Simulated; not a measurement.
# TeClBi3Se3, PBE: a self-consistent calculation at fixed positions

Program: an electronic-structure code (development build), plane waves with its own PAW datasets. The cell is a known structure type with other elements put in, at an estimated volume. It was generated, and needn't be a real material.

## Input

Lengths are in Å, energies in eV and positions fractional. Keys for the starting density, mixing and convergence are left out.

```yaml
crystal:
  lattice:
    - [4.140986, 2.390799, 3.901356]
    - [-4.140986, 2.390799, 3.901356]
    - [0.0, -4.781598, 3.901356]
  atoms:
    - { symbol: Te, position: [0.25, 0.25, 0.25] }
    - { symbol: Cl, position: [0.5691, 0.5691, 0.5691] }
    - { symbol: Bi, position: [0.7684, 0.1991, 0.7684] }
    - { symbol: Bi, position: [0.7684, 0.7684, 0.1991] }
    - { symbol: Bi, position: [0.1991, 0.7684, 0.7684] }
    - { symbol: Se, position: [0.9734, 0.4641, 0.9734] }
    - { symbol: Se, position: [0.9734, 0.9734, 0.4641] }
    - { symbol: Se, position: [0.4641, 0.9734, 0.9734] }
kpoints:
  mp_grid: { grid: [3, 3, 3], shift: [0.5, 0.5, 0.5] }
magnetization:
  spin_polarized: false
scf:
  occupations: { method: gaussian, width: 0.023 }
  lower_state_search: "off"
hamiltonian:
  pseudopotentials: { kind: paw }
  xc: pbe
basis:
  ecutwfc: 420
```

## Result

- Free energy: -61652.1569 eV per cell, -7706.5196 eV per atom (its zero depends on the PAW datasets)
- Energy extrapolated to zero smearing: -61652.1569 eV per cell
- Valence electrons: 116
- k-points at the start of the run: 6
- Spin: not polarised

Electrons near each atom are the smooth valence density's integral over a sphere (radii in Å: Te 1.40, Cl 1.28, Bi 1.40, Se 1.40). The spheres may overlap, only waves up to 11 Å⁻¹ are summed, and the values aren't ionic charges.

| Atom | Electrons |
|---|---|
| Te 1 | 14.09 |
| Cl 2 | 6.26 |
| Bi 3 | 12.89 |
| Bi 4 | 12.89 |
| Bi 5 | 12.89 |
| Se 6 | 15.22 |
| Se 7 | 15.22 |
| Se 8 | 15.22 |

Long-wave Fourier components of the smooth valence density, as its integral over the cell times exp(-iG·r), in electrons:

| h k l | d, Å | Re | Im |
|---|---|---|---|
| 0 0 1 | 6.115 | 15.8 | 3.23 |
| 0 1 0 | 6.115 | 15.8 | 3.23 |
| 1 0 0 | 6.115 | 15.8 | 3.23 |
| 0 1 1 | 4.534 | -10.2 | -2.77 |
| 1 1 0 | 4.534 | -10.2 | -2.77 |
| 1 0 1 | 4.534 | -10.2 | -2.77 |
| 0 1 -1 | 4.141 | -4.40 | 0.00 |
| 1 0 -1 | 4.141 | -4.40 | 0.00 |
| 1 -1 0 | 4.141 | -4.40 | 0.00 |
| 1 1 1 | 3.901 | -35.6 | 25.3 |
| 1 1 -1 | 3.429 | -37.4 | -39.8 |
| 1 -1 1 | 3.429 | -37.4 | -39.8 |
| 1 -1 -1 | 3.429 | -37.4 | 39.8 |
| 0 0 2 | 3.058 | 1.55 | 8.16 |

This state isn't known to be the ground state.
